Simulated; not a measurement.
# B2N2, r2SCAN: a self-consistent calculation at fixed positions

Program: an electronic-structure code (development build), plane waves with its own PAW datasets. The cell is strained, with displaced atoms. It was generated, and needn't be a real material.

## Input

Lengths are in Å, energies in eV and positions fractional. Keys for the starting density, mixing and convergence are left out.

```yaml
crystal:
  lattice:
    - [1.314067, 2.198072, -0.020051]
    - [-1.304224, 2.19239, -0.009731]
    - [-0.026806, -0.044666, 6.626744]
  atoms:
    - { symbol: B, position: [0.996586, 0.999675, 0.497633] }
    - { symbol: B, position: [0.339939, 0.32099, 0.000812] }
    - { symbol: "N", position: [0.010018, 0.001749, 0.996806] }
    - { symbol: "N", position: [0.322368, 0.335579, 0.499759] }
kpoints:
  mp_grid: { grid: [8, 8, 3], shift: [0.5, 0.0, 0.5] }
magnetization:
  spin_polarized: false
scf:
  occupations: { method: fermi_dirac }
  lower_state_search: "off"
hamiltonian:
  pseudopotentials: { kind: paw }
  xc: r2scan
basis:
  ecutwfc: 500
```

## Result

- Free energy: -1087.9416 eV per cell, -271.9854 eV per atom (its zero depends on the PAW datasets)
- Energy extrapolated to zero smearing: -1087.9416 eV per cell
- Valence electrons: 16
- k-points at the start of the run: 96
- Spin: not polarised

Electrons near each atom are the smooth valence density's integral over a sphere (radii in Å: B 1.15, N 1.02). The spheres may overlap, only waves up to 11 Å⁻¹ are summed, and the values aren't ionic charges.

| Atom | Electrons |
|---|---|
| B 1 | 4.12 |
| B 2 | 4.13 |
| N 3 | 5.43 |
| N 4 | 5.43 |

Long-wave Fourier components of the smooth valence density, as its integral over the cell times exp(-iG·r), in electrons:

| h k l | d, Å | Re | Im |
|---|---|---|---|
| 0 0 1 | 6.626 | 0.00 | 0.04 |
| 0 0 2 | 3.313 | 10.3 | 0.19 |
| 1 0 0 | 2.253 | 1.79 | -3.09 |
| 0 1 0 | 2.244 | 1.65 | -2.88 |
| 0 0 3 | 2.209 | 0.00 | 0.09 |
| 1 1 0 | 2.195 | 1.41 | 2.42 |
| 1 0 -1 | 2.142 | 2.60 | 1.48 |
| 0 1 -1 | 2.126 | 2.82 | 1.47 |
| 0 1 1 | 2.126 | 2.81 | 1.55 |
| 1 0 1 | 2.124 | 2.56 | 1.55 |
| 1 1 -1 | 2.092 | 2.77 | -1.73 |
| 1 1 1 | 2.075 | 2.75 | -1.63 |
| 1 0 -2 | 1.875 | 1.26 | -2.28 |
| 0 1 -2 | 1.858 | 1.14 | -2.09 |

This state isn't known to be the ground state.
